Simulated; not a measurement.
# La2F2O2, a composed functional: a self-consistent calculation at fixed positions

Program: an electronic-structure code (development build), plane waves with its own PAW datasets. The cell is disordered. It was generated, and needn't be a real material.

## Input

Lengths are in Å, energies in eV and positions fractional. Keys for the starting density, mixing and convergence are left out.

```yaml
crystal:
  lattice:
    - [5.089907, -0.385191, -0.439525]
    - [0.471469, 4.356356, 0.558613]
    - [-0.300915, -0.092733, 4.666817]
  atoms:
    - { symbol: La, position: [0.336815, 0.87043, 0.017802] }
    - { symbol: La, position: [0.992742, 0.418803, 0.486755] }
    - { symbol: F, position: [0.503138, 0.675059, 0.558734] }
    - { symbol: F, position: [0.819527, 0.971798, 0.937575] }
    - { symbol: O, position: [0.619768, 0.310266, 0.8117] }
    - { symbol: O, position: [0.502719, 0.07753, 0.525694] }
kpoints:
  mp_grid: { grid: [4, 4, 4], shift: [0.0, 0.0, 0.0] }
magnetization:
  spin_polarized: false
scf:
  occupations: { method: fermi_dirac }
  lower_state_search: "off"
hamiltonian:
  pseudopotentials: { kind: paw }
  xc: { exchange: rpbe, correlation: lyp }
basis:
  ecutwfc: 420
```

## Result

- Free energy: -15267.6097 eV per cell, -2544.6016 eV per atom (its zero depends on the PAW datasets)
- Energy extrapolated to zero smearing: -15267.5267 eV per cell
- Valence electrons: 48
- k-points at the start of the run: 36
- Spin: not polarised

Electrons near each atom are the smooth valence density's integral over a sphere (radii in Å: La 1.40, F 0.96, O 0.95). The spheres may overlap, only waves up to 11 Å⁻¹ are summed, and the values aren't ionic charges.

| Atom | Electrons |
|---|---|
| La 1 | 8.19 |
| La 2 | 8.15 |
| F 3 | 6.70 |
| F 4 | 6.69 |
| O 5 | 5.48 |
| O 6 | 5.49 |

Long-wave Fourier components of the smooth valence density, as its integral over the cell times exp(-iG·r), in electrons:

| h k l | d, Å | Re | Im |
|---|---|---|---|
| 1 0 0 | 5.064 | -9.63 | 3.82 |
| 0 0 1 | 4.601 | -3.15 | 9.22 |
| 0 1 0 | 4.392 | 4.83 | 0.79 |
| 1 0 -1 | 3.694 | 9.10 | 6.66 |
| 1 1 0 | 3.379 | 1.21 | -2.38 |
| 0 1 1 | 3.356 | 12.4 | 2.60 |
| 1 -1 0 | 3.260 | -8.39 | 4.25 |
| 1 0 1 | 3.175 | -1.27 | -3.22 |
| 0 1 -1 | 3.024 | 6.89 | 1.57 |
| 1 -1 -1 | 2.910 | 2.71 | -3.17 |
| 1 1 -1 | 2.751 | 10.5 | 1.90 |
| 1 1 1 | 2.697 | 5.16 | 10.5 |
| 2 0 0 | 2.532 | 7.40 | 2.53 |
| 1 -1 1 | 2.465 | 3.57 | -1.15 |

This state isn't known to be the ground state.
